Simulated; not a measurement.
# Cd2S2O2, PBE: a self-consistent calculation at fixed positions

Program: an electronic-structure code (development build), plane waves with its own PAW datasets. The cell is a known structure type with other elements put in, then strained and with its atoms displaced. It was generated, and needn't be a real material.

## Input

Lengths are in Å, energies in eV and positions fractional. Keys for the starting density, mixing and convergence are left out.

```yaml
crystal:
  lattice:
    - [3.654059, -0.031084, 0.000626]
    - [-0.031084, 3.749591, -0.015006]
    - [0.001093, -0.026196, 6.407544]
  atoms:
    - { symbol: Cd, position: [0.273035, 0.253212, 0.200354] }
    - { symbol: Cd, position: [0.732318, 0.694317, 0.823074] }
    - { symbol: S, position: [0.261171, 0.309475, 0.632058] }
    - { symbol: S, position: [0.74865, 0.719392, 0.400692] }
    - { symbol: O, position: [0.693819, 0.210349, 0.999172] }
    - { symbol: O, position: [0.19937, 0.69055, 0.949009] }
kpoints:
  mp_grid: { grid: [5, 5, 3], shift: [0.5, 0.5, 0.0] }
magnetization:
  spin_polarized: false
scf:
  occupations: { method: cold, width: 0.0796 }
  lower_state_search: "off"
hamiltonian:
  pseudopotentials: { kind: paw }
  xc: pbe
basis:
  ecutwfc: 420
```

## Result

- Free energy: -19441.1207 eV per cell, -3240.1868 eV per atom (its zero depends on the PAW datasets)
- Energy extrapolated to zero smearing: -19441.1192 eV per cell
- Valence electrons: 64
- k-points at the start of the run: 38
- Spin: not polarised

Electrons near each atom are the smooth valence density's integral over a sphere (radii in Å: Cd 1.40, S 1.32, O 0.95). The spheres may overlap, only waves up to 11 Å⁻¹ are summed, and the values aren't ionic charges.

| Atom | Electrons |
|---|---|
| Cd 1 | 18.80 |
| Cd 2 | 19.29 |
| S 3 | 5.03 |
| S 4 | 5.04 |
| O 5 | 5.60 |
| O 6 | 5.63 |

Long-wave Fourier components of the smooth valence density, as its integral over the cell times exp(-iG·r), in electrons:

| h k l | d, Å | Re | Im |
|---|---|---|---|
| 0 0 1 | 6.407 | 17.2 | 1.57 |
| 0 1 0 | 3.749 | -8.00 | -0.94 |
| 1 0 0 | 3.654 | -4.27 | 0.07 |
| 0 1 -1 | 3.247 | 21.5 | 5.63 |
| 0 1 1 | 3.224 | -24.5 | -4.38 |
| 0 0 2 | 3.204 | -10.8 | 5.62 |
| 1 0 1 | 3.174 | -21.9 | 2.50 |
| 1 0 -1 | 3.174 | 19.1 | 0.82 |
| 1 -1 0 | 2.639 | 19.7 | -4.40 |
| 1 1 0 | 2.595 | -19.9 | 1.84 |
| 0 1 -2 | 2.445 | 22.7 | 6.03 |
| 1 -1 1 | 2.445 | -0.77 | -3.77 |
| 1 -1 -1 | 2.435 | -1.73 | -0.05 |
| 0 1 2 | 2.426 | -17.7 | -0.93 |

This state isn't known to be the ground state.
